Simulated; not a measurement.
# Au2Pr, a composed functional: a self-consistent calculation at fixed positions

Program: an electronic-structure code (development build), plane waves with its own PAW datasets. The cell is a known structure type with other elements put in, at an estimated volume. It was generated, and needn't be a real material.

## Input

Lengths are in Å, energies in eV and positions fractional. Keys for the starting density, mixing and convergence are left out.

```yaml
crystal:
  lattice:
    - [4.93855023, 0.0, 0.0]
    - [-2.46927461, 4.27691264, 0.0]
    - [0.0, 0.0, 3.22833318]
  atoms:
    - { symbol: Au, position: [0.3333, 0.6667, 0.45] }
    - { symbol: Au, position: [0.6667, 0.3333, 0.55] }
    - { symbol: Pr, position: [0.0, 0.0, 0.0] }
kpoints:
  mp_grid: { grid: [4, 4, 6], shift: [0.0, 0.0, 0.5] }
magnetization:
  spin_polarized: false
scf:
  occupations: { method: fermi_dirac }
  lower_state_search: "off"
hamiltonian:
  pseudopotentials: { kind: paw }
  xc: { exchange: rpw86, correlation: lyp }
basis:
  ecutwfc: 420
```

## Result

- Free energy: -33417.9973 eV per cell, -11139.3324 eV per atom (its zero depends on the PAW datasets)
- Energy extrapolated to zero smearing: -33417.7775 eV per cell
- Valence electrons: 51
- k-points at the start of the run: 30
- Spin: not polarised

Electrons near each atom are the smooth valence density's integral over a sphere (radii in Å: Au 1.40, Pr 1.40). The spheres may overlap, only waves up to 11 Å⁻¹ are summed, and the values aren't ionic charges.

| Atom | Electrons |
|---|---|
| Au 1 | 17.88 |
| Au 2 | 17.88 |
| Pr 3 | 10.47 |

Long-wave Fourier components of the smooth valence density, as its integral over the cell times exp(-iG·r), in electrons:

| h k l | d, Å | Re | Im |
|---|---|---|---|
| 0 1 0 | 4.277 | -6.59 | 0.00 |
| 1 0 0 | 4.277 | -6.59 | 0.00 |
| 1 -1 0 | 4.277 | -6.61 | 0.00 |
| 0 0 1 | 3.228 | -17.6 | 0.00 |
| 0 1 1 | 2.577 | 19.3 | 0.00 |
| 0 1 -1 | 2.577 | 8.52 | 0.00 |
| 1 0 1 | 2.577 | 8.52 | 0.00 |
| 1 0 -1 | 2.577 | 19.3 | 0.00 |
| 1 -1 1 | 2.577 | 19.3 | 0.00 |
| 1 -1 -1 | 2.577 | 8.53 | 0.00 |
| 1 1 0 | 2.469 | 23.1 | 0.00 |
| 1 -2 0 | 2.469 | 23.1 | 0.00 |
| 2 -1 0 | 2.469 | 23.1 | 0.00 |
| 0 2 0 | 2.139 | -4.93 | 0.00 |

This state isn't known to be the ground state.
